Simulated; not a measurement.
# Lu2S2Rb2, HSE06: a self-consistent calculation at fixed positions

Program: an electronic-structure code (development build), plane waves with its own PAW datasets. The cell is a known structure type with other elements put in, at an estimated volume. It was generated, and needn't be a real material.

## Input

Lengths are in Å, energies in eV and positions fractional. Keys for the starting density, mixing and convergence are left out.

```yaml
crystal:
  lattice:
    - [4.662587, 0.0, 0.0]
    - [0.0, 4.662587, 0.0]
    - [0.0, 0.0, 7.646264]
  atoms:
    - { symbol: Lu, position: [0.0, 0.0, 0.0] }
    - { symbol: Lu, position: [0.5, 0.5, 0.0] }
    - { symbol: S, position: [0.0, 0.5, 0.1798] }
    - { symbol: S, position: [0.5, 0.0, 0.8202] }
    - { symbol: Rb, position: [0.0, 0.5, 0.6576] }
    - { symbol: Rb, position: [0.5, 0.0, 0.3424] }
kpoints:
  mp_grid: { grid: [2, 2, 1], shift: [0, 0, 0] }
magnetization:
  spin_polarized: false
scf:
  occupations: { method: fermi_dirac }
hamiltonian:
  pseudopotentials: { kind: paw }
  xc: hse06
basis:
  ecutwfc: 420
```

## Result

The hybrid ran on the mesh above. Its free energy and density were then corrected to a 4×4×3 mesh, by adding the change that a PBE run showed between the two meshes.

- Free energy: -37812.7760 eV per cell, -6302.1293 eV per atom (its zero depends on the PAW datasets)
- Valence electrons: 80
- k-points at the start of the run: 3
- Spin: not polarised

Electrons near each atom are the smooth valence density's integral over a sphere (radii in Å: Lu 1.40, S 1.32, Rb 1.40). The spheres may overlap, only waves up to 11 Å⁻¹ are summed, and the values aren't ionic charges.

| Atom | Electrons |
|---|---|
| Lu 1 | 23.04 |
| Lu 2 | 23.04 |
| S 3 | 5.43 |
| S 4 | 5.43 |
| Rb 5 | 7.51 |
| Rb 6 | 7.51 |

Long-wave Fourier components of the smooth valence density, as its integral over the cell times exp(-iG·r), in electrons:

| h k l | d, Å | Re | Im |
|---|---|---|---|
| 0 0 1 | 7.646 | 42.7 | 0.00 |
| 0 1 1 | 3.981 | 0.00 | -2.36 |
| 0 1 -1 | 3.981 | 0.00 | 2.36 |
| 1 0 1 | 3.981 | 0.00 | 2.36 |
| 1 0 -1 | 3.981 | 0.00 | -2.36 |
| 0 0 2 | 3.823 | 30.0 | 0.00 |
| 1 1 0 | 3.297 | 20.5 | 0.00 |
| 1 -1 0 | 3.297 | 20.5 | 0.00 |
| 1 1 1 | 3.027 | 36.9 | 0.00 |
| 1 1 -1 | 3.027 | 36.9 | 0.00 |
| 1 -1 1 | 3.027 | 36.9 | 0.00 |
| 1 -1 -1 | 3.027 | 36.9 | 0.00 |
| 0 1 2 | 2.956 | 0.00 | 11.4 |
| 0 1 -2 | 2.956 | 0.00 | -11.4 |

This state isn't known to be the ground state.
